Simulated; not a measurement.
# Ti4O6, a composed functional: a self-consistent calculation at fixed positions

Program: an electronic-structure code (development build), plane waves with its own PAW datasets. The cell is strained, with displaced atoms. It was generated, and needn't be a real material.

## Input

Lengths are in Å, energies in eV and positions fractional. Keys for the starting density, mixing and convergence are left out.

```yaml
crystal:
  lattice:
    - [5.31294902, -0.00795954, 0.0006236]
    - [2.90018714, 4.46064246, -0.00359982]
    - [2.9049818, 1.57095944, 4.19370578]
  atoms:
    - { symbol: Ti, position: [0.10260219, 0.10418674, 0.09768034] }
    - { symbol: Ti, position: [0.39340489, 0.40401007, 0.40515004] }
    - { symbol: Ti, position: [0.90659133, 0.89256435, 0.89376369] }
    - { symbol: Ti, position: [0.60099261, 0.58199767, 0.61014016] }
    - { symbol: O, position: [0.70079758, 0.80350491, 0.2555269] }
    - { symbol: O, position: [0.24856244, 0.69938833, 0.79667553] }
    - { symbol: O, position: [0.8139179, 0.25396945, 0.68441121] }
    - { symbol: O, position: [0.30574744, 0.19323032, 0.76421379] }
    - { symbol: O, position: [0.74920305, 0.30987529, 0.19939734] }
    - { symbol: O, position: [0.19420672, 0.76400727, 0.29811976] }
kpoints:
  mp_grid: { grid: [3, 3, 3], shift: [0, 0, 0] }
magnetization:
  spin_polarized: false
scf:
  occupations: { method: fermi_dirac }
hamiltonian:
  pseudopotentials: { kind: paw }
  xc:
    exchange: hjs_pbesol
    correlation: pbesol
    exx: { coeff: 0.305, omega: 0.198 }
basis:
  ecutwfc: 420
```

## Result

The hybrid ran on the mesh above. Its free energy and density were then corrected to a 4×4×4 mesh, by adding the change that a PBEsol run showed between the two meshes.

- Free energy: -13289.7972 eV per cell, -1328.9797 eV per atom (its zero depends on the PAW datasets)
- Valence electrons: 84
- k-points at the start of the run: 14
- Spin: not polarised

Electrons near each atom are the smooth valence density's integral over a sphere (radii in Å: Ti 1.40, O 0.95). The spheres may overlap, only waves up to 11 Å⁻¹ are summed, and the values aren't ionic charges.

| Atom | Electrons |
|---|---|
| Ti 1 | 16.45 |
| Ti 2 | 15.44 |
| Ti 3 | 15.69 |
| Ti 4 | 16.18 |
| O 5 | 6.33 |
| O 6 | 6.60 |
| O 7 | 6.57 |
| O 8 | 6.55 |
| O 9 | 6.43 |
| O 10 | 6.52 |

Long-wave Fourier components of the smooth valence density, as its integral over the cell times exp(-iG·r), in electrons:

| h k l | d, Å | Re | Im |
|---|---|---|---|
| 1 1 1 | 4.440 | -1.87 | 0.04 |
| 0 0 1 | 4.195 | -0.17 | 0.85 |
| 0 1 0 | 4.181 | -0.73 | -0.38 |
| 1 0 0 | 4.172 | 0.86 | -0.67 |
| 1 0 1 | 3.677 | 18.9 | -1.04 |
| 0 1 1 | 3.675 | 19.4 | -0.26 |
| 1 1 0 | 3.671 | 19.7 | -0.63 |
| 1 1 2 | 2.664 | -29.2 | -1.44 |
| 1 2 1 | 2.655 | -28.2 | -0.70 |
| 2 1 1 | 2.651 | -28.6 | 0.98 |
| 0 1 -1 | 2.548 | 17.0 | 0.99 |
| 1 0 -1 | 2.543 | 16.3 | -0.66 |
| 1 -1 0 | 2.539 | 16.9 | -1.54 |
| 1 2 2 | 2.282 | -0.06 | -0.61 |

This state isn't known to be the ground state.
